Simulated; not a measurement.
# BaGd2MnO5, r2SCAN: a self-consistent calculation at fixed positions

Program: an electronic-structure code (development build), plane waves with its own PAW datasets. The cell is a known structure type with other elements put in, at an estimated volume. It was generated, and needn't be a real material.

## Input

Lengths are in Å, energies in eV and positions fractional. Keys for the starting density, mixing and convergence are left out.

```yaml
crystal:
  lattice:
    - [0.0, 5.98826159, 0.0]
    - [3.85251671, 0.0, 0.0]
    - [1.92625785, 2.9941308, -5.93716764]
  atoms:
    - { symbol: Ba, position: [0.0, 0.0, 0.0] }
    - { symbol: Gd, position: [0.7033, 0.2033, 0.5934] }
    - { symbol: Gd, position: [0.2967, 0.7967, 0.4066] }
    - { symbol: Mn, position: [0.5, 0.5, 0.0] }
    - { symbol: O, position: [0.5, 0.0, 0.0] }
    - { symbol: O, position: [0.109, 0.351, 0.298] }
    - { symbol: O, position: [0.593, 0.351, 0.298] }
    - { symbol: O, position: [0.891, 0.649, 0.702] }
    - { symbol: O, position: [0.407, 0.649, 0.702] }
kpoints:
  mp_grid: { grid: [4, 5, 3], shift: [0.5, 0.5, 0.5] }
magnetization:
  spin_polarized: true
scf:
  occupations: { method: fermi_dirac }
hamiltonian:
  pseudopotentials: { kind: paw }
  xc: r2scan
total_charge: 1
basis:
  ecutwfc: 500
```

## Result

- Free energy: -31430.8137 eV per cell, -3492.3126 eV per atom (its zero depends on the PAW datasets)
- Energy extrapolated to zero smearing: -31430.7788 eV per cell
- Valence electrons: 90
- k-points at the start of the run: 30
- Spin: collinear
- Total spin moment of the cell: about -10.0 μB

Electrons near each atom are the smooth valence density's integral over a sphere (radii in Å: Ba 1.40, Gd 1.40, Mn 1.40, O 0.95). The spheres may overlap, only waves up to 11 Å⁻¹ are summed, and the values aren't ionic charges. The spin moments are the program's own, from other spheres that don't overlap.

| Atom | Electrons | Spin moment, μB |
|---|---|---|
| Ba 1 | 7.28 | 0.00 |
| Gd 2 | 15.63 | -6.88 |
| Gd 3 | 15.63 | -6.88 |
| Mn 4 | 14.42 | 3.40 |
| O 5 | 5.77 | 0.05 |
| O 6 | 5.63 | 0.01 |
| O 7 | 5.63 | 0.01 |
| O 8 | 5.63 | 0.01 |
| O 9 | 5.63 | 0.01 |

Long-wave Fourier components of the smooth valence density, as its integral over the cell times exp(-iG·r), in electrons:

| h k l | d, Å | Re | Im |
|---|---|---|---|
| 0 0 1 | 5.937 | -5.75 | 0.00 |
| 1 0 1 | 5.347 | -20.8 | 0.00 |
| 1 0 0 | 5.347 | -20.8 | 0.00 |
| 0 1 0 | 3.664 | -6.72 | 0.00 |
| 0 1 1 | 3.664 | -6.72 | 0.00 |
| 1 0 2 | 3.302 | 6.77 | 0.00 |
| 1 0 -1 | 3.302 | 6.77 | 0.00 |
| 1 1 1 | 3.240 | -11.5 | 0.00 |
| 1 -1 0 | 3.240 | -11.5 | 0.00 |
| 2 0 1 | 2.994 | 20.7 | 0.00 |
| 0 0 2 | 2.969 | 11.0 | 0.00 |
| 1 1 0 | 2.844 | 24.9 | 0.00 |
| 1 1 2 | 2.844 | 24.9 | 0.00 |
| 1 -1 1 | 2.844 | 24.9 | 0.00 |

This state isn't known to be the ground state.
